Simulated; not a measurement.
# RbF3V, PBE with spin-orbit coupling: a self-consistent calculation at fixed positions

Program: an electronic-structure code (development build), plane waves with its own PAW datasets. The cell is strained, with displaced atoms. It was generated, and needn't be a real material.

## Input

Lengths are in Å, energies in eV and positions fractional. Keys for the starting density, mixing and convergence are left out.

```yaml
crystal:
  lattice:
    - [4.203668, 0.003578, 0.011286]
    - [0.003578, 4.103545, 0.014936]
    - [0.011286, 0.014936, 4.093646]
  atoms:
    - { symbol: Rb, position: [5.7e-05, 0.004069, 0.992331] }
    - { symbol: F, position: [0.500421, 0.528702, 0.993087] }
    - { symbol: F, position: [0.008212, 0.488875, 0.498083] }
    - { symbol: F, position: [0.496034, 0.996779, 0.494727] }
    - { symbol: V, position: [0.52518, 0.520394, 0.505057], spin: 2, spin_axis: [1.0, 0.00085, 0.00268] }
kpoints:
  mp_grid: { grid: [4, 5, 5], shift: [0.0, 0.5, 0.0] }
magnetization:
  noncollinear: true
  spin_orbit: true
scf:
  occupations: { method: fermi_dirac }
hamiltonian:
  pseudopotentials: { kind: paw_fr }
  xc: pbe
basis:
  ecutwfc: 420
```

## Result

- Free energy: -8609.9871 eV per cell, -1721.9974 eV per atom (its zero depends on the PAW datasets)
- Energy extrapolated to zero smearing: -8609.9856 eV per cell
- Valence electrons: 43
- k-points at the start of the run: 100
- Spin: spinor wavefunctions
- Total spin moment of the cell: about (3.0, 0.0, 0.0) μB

Electrons near each atom are the smooth valence density's integral over a sphere (radii in Å: Rb 1.40, F 0.96, V 1.40). The spheres may overlap, only waves up to 11 Å⁻¹ are summed, and the values aren't ionic charges. The spin moments are the program's own, under a smooth weight round each atom that overlaps its neighbours', so an atom can show some of a neighbour's spin and they needn't add up to the total.

| Atom | Electrons | Spin moment (x, y, z), μB |
|---|---|---|
| Rb 1 | 7.50 | 0.01, 0.00, 0.00 |
| F 2 | 6.75 | 0.25, 0.00, 0.00 |
| F 3 | 6.73 | 0.20, 0.00, 0.00 |
| F 4 | 6.75 | 0.25, 0.00, 0.00 |
| V 5 | 12.44 | 2.40, 0.00, 0.01 |

Long-wave Fourier components of the smooth valence density, as its integral over the cell times exp(-iG·r), in electrons:

| h k l | d, Å | Re | Im |
|---|---|---|---|
| 1 0 0 | 4.204 | -10.3 | 1.12 |
| 0 1 0 | 4.104 | -10.2 | 1.93 |
| 0 0 1 | 4.093 | -10.4 | 0.58 |
| 1 0 1 | 2.941 | 6.74 | -1.08 |
| 1 1 0 | 2.939 | 6.46 | -3.81 |
| 1 -1 0 | 2.934 | 6.84 | 1.45 |
| 1 0 -1 | 2.925 | 6.80 | -0.69 |
| 0 1 1 | 2.909 | 6.74 | -0.33 |
| 0 1 -1 | 2.888 | 6.83 | 0.50 |
| 1 1 1 | 2.398 | 10.4 | 2.16 |
| 1 -1 -1 | 2.386 | 9.93 | -0.21 |
| 1 -1 1 | 2.383 | 9.86 | 1.36 |
| 1 1 -1 | 2.377 | 10.1 | 0.60 |
| 2 0 0 | 2.102 | 20.6 | -2.18 |

This state isn't known to be the ground state.
